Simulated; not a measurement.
# PtSe4, r2SCAN: a self-consistent calculation at fixed positions

Program: an electronic-structure code (development build), plane waves with its own PAW datasets. The cell is a crystal's, with a point defect. It was generated, and needn't be a real material.

## Input

Lengths are in Å, energies in eV and positions fractional. Keys for the starting density, mixing and convergence are left out.

```yaml
crystal:
  lattice:
    - [3.901457, -0.021038, -5.243094]
    - [-1.93097, 3.236359, 0.02794]
    - [3.835764, 0.028741, 5.194765]
  atoms:
    - { symbol: Pt, position: [0.001732, 0.025232, 0.01088] }
    - { symbol: Se, position: [0.051924, 0.669299, 0.314767] }
    - { symbol: Se, position: [0.524581, 0.644494, 0.77632] }
    - { symbol: Se, position: [0.454679, 0.326236, 0.198534] }
    - { symbol: Se, position: [0.95299, 0.345295, 0.712168] }
kpoints:
  mp_grid: { grid: [3, 6, 3], shift: [0.0, 0.0, 0.0] }
magnetization:
  spin_polarized: false
scf:
  occupations: { method: tetrahedron }
  lower_state_search: "off"
hamiltonian:
  pseudopotentials: { kind: paw }
  xc: r2scan
basis:
  ecutwfc: 500
```

## Result

- Free energy: -34447.8877 eV per cell, -6889.5775 eV per atom (its zero depends on the PAW datasets)
- Valence electrons: 82
- k-points at the start of the run: 28
- Spin: not polarised

Electrons near each atom are the smooth valence density's integral over a sphere (radii in Å: Pt 1.40, Se 1.40). The spheres may overlap, only waves up to 11 Å⁻¹ are summed, and the values aren't ionic charges.

| Atom | Electrons |
|---|---|
| Pt 1 | 16.95 |
| Se 2 | 14.82 |
| Se 3 | 14.54 |
| Se 4 | 14.60 |
| Se 5 | 14.80 |

Long-wave Fourier components of the smooth valence density, as its integral over the cell times exp(-iG·r), in electrons:

| h k l | d, Å | Re | Im |
|---|---|---|---|
| 1 0 0 | 5.622 | 14.7 | -2.37 |
| 0 0 1 | 5.593 | 13.2 | 0.23 |
| 1 0 -1 | 5.218 | 13.9 | 0.85 |
| 1 -1 0 | 3.560 | 10.9 | 0.82 |
| 0 1 -1 | 3.527 | 13.2 | -1.50 |
| 1 0 1 | 3.324 | -11.9 | -1.06 |
| 1 -1 1 | 3.318 | -8.51 | 0.79 |
| 0 1 0 | 3.238 | -12.6 | -2.39 |
| 2 0 -1 | 3.090 | 13.3 | 0.63 |
| 1 0 -2 | 3.075 | 11.4 | -3.76 |
| 2 -1 0 | 2.820 | -26.5 | 0.42 |
| 2 0 0 | 2.811 | 45.4 | 1.68 |
| 0 0 2 | 2.796 | -24.1 | -1.45 |
| 0 1 -2 | 2.780 | 46.8 | 0.95 |

This state isn't known to be the ground state.
